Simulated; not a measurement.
# AlO2Cu, a composed functional: a self-consistent calculation at fixed positions

Program: an electronic-structure code (development build), plane waves with its own PAW datasets. The cell is strained, with displaced atoms. It was generated, and needn't be a real material.

## Input

Lengths are in Å, energies in eV and positions fractional. Keys for the starting density, mixing and convergence are left out.

```yaml
crystal:
  lattice:
    - [0.034579, -1.456006, 2.430946]
    - [0.675825, -1.269718, -2.412333]
    - [5.16148, 1.222283, 2.46691]
  atoms:
    - { symbol: Al, position: [0.584645, 0.553651, 0.506304] }
    - { symbol: O, position: [0.880455, 0.096545, 0.362054] }
    - { symbol: O, position: [0.080011, 0.912856, 0.640592] }
    - { symbol: Cu, position: [0.928375, 0.94897, 0.983619], spin: 1.0 }
kpoints:
  mp_grid: { grid: [5, 5, 2], shift: [0, 0, 0] }
magnetization:
  spin_polarized: true
scf:
  occupations: { method: fermi_dirac }
hamiltonian:
  pseudopotentials: { kind: paw }
  xc:
    exchange: hjs_pbesol
    correlation: pbesol
    exx: { coeff: 0.217, omega: 0.239 }
basis:
  ecutwfc: 420
```

## Result

The hybrid ran on the mesh above. Its free energy and density were then corrected to a 7×7×3 mesh, by adding the change that a PBEsol run showed between the two meshes.

- Free energy: -8251.0768 eV per cell, -2062.7692 eV per atom (its zero depends on the PAW datasets)
- Valence electrons: 34
- k-points at the start of the run: 26
- Spin: collinear, with every site's spin moment under 0.01 μB

Electrons near each atom are the smooth valence density's integral over a sphere (radii in Å: Al 1.40, O 0.95, Cu 1.40). The spheres may overlap, only waves up to 11 Å⁻¹ are summed, and the values aren't ionic charges.

| Atom | Electrons |
|---|---|
| Al 1 | 5.99 |
| O 2 | 5.96 |
| O 3 | 6.03 |
| Cu 4 | 18.49 |

Long-wave Fourier components of the smooth valence density, as the integral over the cell of the density times exp(-iG·r), in electrons:

| h k l | d, Å | Re | Im |
|---|---|---|---|
| 0 0 1 | 5.590 | 8.29 | 1.89 |
| 0 0 2 | 2.795 | 12.7 | 2.92 |
| 1 -1 1 | 2.424 | 16.3 | 3.61 |
| 1 0 0 | 2.416 | 17.8 | 6.55 |
| 0 1 0 | 2.408 | 18.7 | 3.98 |
| 1 0 1 | 2.369 | 10.5 | 6.62 |
| 1 -1 0 | 2.336 | 15.4 | 2.01 |
| 0 1 -1 | 2.327 | 11.6 | 2.70 |
| 1 -1 2 | 2.126 | 4.78 | 3.02 |
| 0 1 1 | 2.111 | 4.48 | 5.12 |
| 1 0 -1 | 2.092 | 4.80 | 3.09 |
| 1 0 2 | 2.004 | 4.75 | 6.50 |
| 1 -1 -1 | 1.960 | 5.70 | -0.63 |
| 0 1 -2 | 1.958 | 7.20 | 1.34 |

This state isn't known to be the ground state.
